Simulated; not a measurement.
# Cl2Rh12SbAs7, PBE: a self-consistent calculation at fixed positions

Program: an electronic-structure code (development build), plane waves with its own PAW datasets. The cell is a crystal's, with a point defect. It was generated, and needn't be a real material.

## Input

Lengths are in Å, energies in eV and positions fractional. Keys for the starting density, mixing and convergence are left out.

```yaml
crystal:
  lattice:
    - [3.726919, 6.426623, -0.041447]
    - [-3.762595, 6.423445, 3.634499]
    - [0.010791, -0.053779, 7.373612]
  atoms:
    - { symbol: Cl, position: [0.972497, 0.00879, 0.007766] }
    - { symbol: Cl, position: [0.029493, 0.977464, 0.518996] }
    - { symbol: Rh, position: [0.531577, 0.952438, 0.010334] }
    - { symbol: Rh, position: [0.525322, 0.919209, 0.528777] }
    - { symbol: Rh, position: [0.923246, 0.501132, 0.279024] }
    - { symbol: Rh, position: [0.928678, 0.524644, 0.73797] }
    - { symbol: Rh, position: [0.514503, 0.538657, 0.190018] }
    - { symbol: Rh, position: [0.528277, 0.537247, 0.731434] }
    - { symbol: Rh, position: [0.217196, 0.593967, 0.455493] }
    - { symbol: Rh, position: [0.18851, 0.62613, 0.972053] }
    - { symbol: Rh, position: [0.603581, 0.213305, 0.159251] }
    - { symbol: Rh, position: [0.615203, 0.189824, 0.676044] }
    - { symbol: Rh, position: [0.178383, 0.203446, 0.141463] }
    - { symbol: Rh, position: [0.195256, 0.205145, 0.641539] }
    - { symbol: Sb, position: [0.326866, 0.309388, 0.344207] }
    - { symbol: As, position: [0.33002, 0.32744, 0.844915] }
    - { symbol: As, position: [0.839245, 0.33635, 0.081454] }
    - { symbol: As, position: [0.805222, 0.361786, 0.559609] }
    - { symbol: As, position: [0.34794, 0.805109, 0.335383] }
    - { symbol: As, position: [0.350717, 0.798832, 0.880814] }
    - { symbol: As, position: [0.78571, 0.836076, 0.323463] }
    - { symbol: As, position: [0.786701, 0.811445, 0.821733] }
kpoints:
  mp_grid: { grid: [3, 3, 3], shift: [0.5, 0.0, 0.5] }
magnetization:
  spin_polarized: false
scf:
  occupations: { method: fermi_dirac }
  lower_state_search: "off"
hamiltonian:
  pseudopotentials: { kind: paw }
  xc: pbe
total_charge: 2
basis:
  ecutwfc: 420
```

## Result

- Free energy: -119506.6898 eV per cell, -5432.1223 eV per atom (its zero depends on the PAW datasets)
- Energy extrapolated to zero smearing: -119506.4867 eV per cell
- Valence electrons: 336
- k-points at the start of the run: 14
- Spin: not polarised

Electrons near each atom are the smooth valence density's integral over a sphere (radii in Å: Cl 1.28, Rh 1.40, Sb 1.40, As 1.40). The spheres may overlap, only waves up to 11 Å⁻¹ are summed, and the values aren't ionic charges.

| Atom | Electrons |
|---|---|
| Cl 1 | 6.12 |
| Cl 2 | 6.10 |
| Rh 3 | 16.29 |
| Rh 4 | 16.31 |
| Rh 5 | 16.33 |
| Rh 6 | 16.18 |
| Rh 7 | 16.57 |
| Rh 8 | 16.15 |
| Rh 9 | 16.33 |
| Rh 10 | 16.44 |
| Rh 11 | 16.43 |
| Rh 12 | 16.31 |
| Rh 13 | 16.49 |
| Rh 14 | 16.38 |
| Sb 15 | 13.73 |
| As 16 | 14.43 |
| As 17 | 14.41 |
| As 18 | 14.31 |
| As 19 | 14.18 |
| As 20 | 14.64 |
| As 21 | 14.03 |
| As 22 | 14.14 |

Long-wave Fourier components of the smooth valence density, as its integral over the cell times exp(-iG·r), in electrons:

| h k l | d, Å | Re | Im |
|---|---|---|---|
| 0 1 0 | 6.495 | -31.8 | -13.1 |
| 1 0 0 | 6.460 | -34.5 | -9.52 |
| 0 0 1 | 6.439 | 4.23 | -1.05 |
| 1 1 0 | 6.438 | -25.9 | 0.94 |
| 0 1 1 | 6.385 | -0.02 | 1.10 |
| 1 0 -1 | 5.263 | -1.06 | 1.35 |
| 1 1 1 | 5.204 | 4.59 | -2.25 |
| 1 1 -1 | 4.097 | 12.1 | 8.53 |
| 1 0 1 | 4.081 | -8.28 | -5.43 |
| 1 -1 -1 | 4.080 | -5.12 | -1.32 |
| 1 2 1 | 4.042 | -1.82 | 7.14 |
| 0 1 -1 | 3.750 | 5.48 | 0.03 |
| 1 -1 0 | 3.747 | -25.0 | 12.5 |
| 1 2 0 | 3.735 | -25.6 | 13.8 |

This state isn't known to be the ground state.
